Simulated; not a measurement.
# PrN, PBEsol +U with spin-orbit coupling: a self-consistent calculation at fixed positions

Program: an electronic-structure code (development build), plane waves with its own PAW datasets. The cell is a known structure type with other elements put in, at an estimated volume. It was generated, and needn't be a real material.

## Input

Lengths are in Å, energies in eV and positions fractional. Keys for the starting density, mixing and convergence are left out.

```yaml
crystal:
  lattice:
    - [0.0, 2.50362798, 2.50362798]
    - [2.50362798, 0.0, 2.50362798]
    - [2.50362798, 2.50362798, 0.0]
  atoms:
    - { symbol: Pr, position: [0.0, 0.0, 0.0] }
    - { symbol: "N", position: [0.5, 0.5, 0.5] }
kpoints:
  mp_grid: { grid: [6, 6, 6], shift: [0.0, 0.0, 0.0] }
magnetization:
  noncollinear: true
  spin_orbit: true
scf:
  occupations: { method: fermi_dirac, width: 0.0789 }
hamiltonian:
  pseudopotentials: { kind: paw_fr }
  xc: pbesol
  hubbard:
    projectors: all-electron-ortho-atomic
    sites: [{ species: Pr, l: f, u_eff: 3.54 }]
basis:
  ecutwfc: 420
```

## Result

- Free energy: -7227.7432 eV per cell, -3613.8716 eV per atom (its zero depends on the PAW datasets)
- Energy extrapolated to zero smearing: -7227.7396 eV per cell
- Valence electrons: 18
- k-points at the start of the run: 16
- Spin: spinor wavefunctions, with every site's spin moment under 0.01 μB

Electrons near each atom are the smooth valence density's integral over a sphere (radii in Å: Pr 1.40, N 1.02). The spheres may overlap, only waves up to 11 Å⁻¹ are summed, and the values aren't ionic charges.

| Atom | Electrons |
|---|---|
| Pr 1 | 10.56 |
| N 2 | 4.81 |

Eigenvalues of the Hubbard occupation matrices (spin and orbital together):

- Pr 1 4f: 0.01 0.01 0.01 0.01 0.01 0.01 0.03 0.03 0.03 0.03 0.03 0.03 0.94 0.94

Long-wave Fourier components of the smooth valence density, as its integral over the cell times exp(-iG·r), in electrons:

| h k l | d, Å | Re | Im |
|---|---|---|---|
| 1 1 1 | 2.891 | 1.93 | 0.00 |
| 0 0 1 | 2.891 | 1.93 | 0.00 |
| 0 1 0 | 2.891 | 1.93 | 0.00 |
| 1 0 0 | 2.891 | 1.93 | 0.00 |
| 0 1 1 | 2.504 | 7.07 | 0.00 |
| 1 0 1 | 2.504 | 7.07 | 0.00 |
| 1 1 0 | 2.504 | 7.07 | 0.00 |
| 1 1 2 | 1.770 | 3.05 | 0.00 |
| 1 2 1 | 1.770 | 3.05 | 0.00 |
| 1 -1 0 | 1.770 | 3.05 | 0.00 |
| 2 1 1 | 1.770 | 3.05 | 0.00 |
| 0 1 -1 | 1.770 | 3.05 | 0.00 |
| 1 0 -1 | 1.770 | 3.05 | 0.00 |
| 2 2 1 | 1.510 | -0.43 | 0.00 |

A later search on this cell and these settings reached a state 339 meV per atom lower, so the state above isn't the ground state. An open f shell has many self-consistent states, and a run often ends in a higher one.
